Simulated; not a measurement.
# Rb3Rh3Ho3, PBE: a self-consistent calculation at fixed positions

Program: an electronic-structure code (development build), plane waves with its own PAW datasets. The cell is a known structure type with other elements put in, then strained and with its atoms displaced. It was generated, and needn't be a real material.

## Input

Lengths are in Å, energies in eV and positions fractional. Keys for the starting density, mixing and convergence are left out.

```yaml
crystal:
  lattice:
    - [4.165656, 7.200019, 0.009753]
    - [-4.068078, 7.143682, -0.021283]
    - [0.015195, -0.003259, 4.046826]
  atoms:
    - { symbol: Rb, position: [0.726555, 0.239476, 0.503593] }
    - { symbol: Rb, position: [0.268709, 0.993524, 0.488793] }
    - { symbol: Rb, position: [0.983174, 0.733825, 0.502181] }
    - { symbol: Rh, position: [0.334802, 0.350826, 0.517639] }
    - { symbol: Rh, position: [0.711238, 0.624516, 0.500611] }
    - { symbol: Ho, position: [0.411898, 0.590572, 0.046687] }
    - { symbol: Ho, position: [0.592394, 0.993682, 0.007586] }
    - { symbol: Ho, position: [0.997151, 0.407097, 0.033326] }
    - { symbol: Rh, position: [0.99456, 0.02605, 0.963566] }
kpoints:
  mp_grid: { grid: [3, 3, 5], shift: [0.5, 0.5, 0.5] }
magnetization:
  spin_polarized: false
scf:
  occupations: { method: fermi_dirac }
  lower_state_search: "off"
hamiltonian:
  pseudopotentials: { kind: paw }
  xc: pbe
basis:
  ecutwfc: 420
```

## Result

- Free energy: -62957.0802 eV per cell, -6995.2311 eV per atom (its zero depends on the PAW datasets)
- Energy extrapolated to zero smearing: -62955.9368 eV per cell
- Valence electrons: 141
- k-points at the start of the run: 23
- Spin: not polarised

Electrons near each atom are the smooth valence density's integral over a sphere (radii in Å: Rb 1.40, Rh 1.40, Ho 1.40). The spheres may overlap, only waves up to 11 Å⁻¹ are summed, and the values aren't ionic charges.

| Atom | Electrons |
|---|---|
| Rb 1 | 7.66 |
| Rb 2 | 7.61 |
| Rb 3 | 7.63 |
| Rh 4 | 16.10 |
| Rh 5 | 16.14 |
| Ho 6 | 18.89 |
| Ho 7 | 18.90 |
| Ho 8 | 18.94 |
| Rh 9 | 16.19 |

Long-wave Fourier components of the smooth valence density, as its integral over the cell times exp(-iG·r), in electrons:

| h k l | d, Å | Re | Im |
|---|---|---|---|
| 1 0 0 | 7.183 | -3.57 | 3.82 |
| 1 1 0 | 7.171 | -6.35 | -0.88 |
| 0 1 0 | 7.098 | -10.5 | -3.36 |
| 2 1 0 | 4.159 | 10.0 | -27.3 |
| 1 -1 0 | 4.117 | 11.4 | 17.9 |
| 1 2 0 | 4.110 | 13.1 | 15.2 |
| 0 0 1 | 4.047 | 16.7 | -4.46 |
| 2 0 0 | 3.591 | 18.6 | 6.81 |
| 2 2 0 | 3.586 | 20.3 | -0.07 |
| 0 2 0 | 3.549 | 30.4 | -4.36 |
| 1 0 1 | 3.534 | 6.00 | 2.77 |
| 1 1 -1 | 3.527 | 11.5 | -5.15 |
| 0 1 -1 | 3.527 | 11.1 | -7.81 |
| 1 1 1 | 3.522 | 5.99 | -2.82 |

This state isn't known to be the ground state.
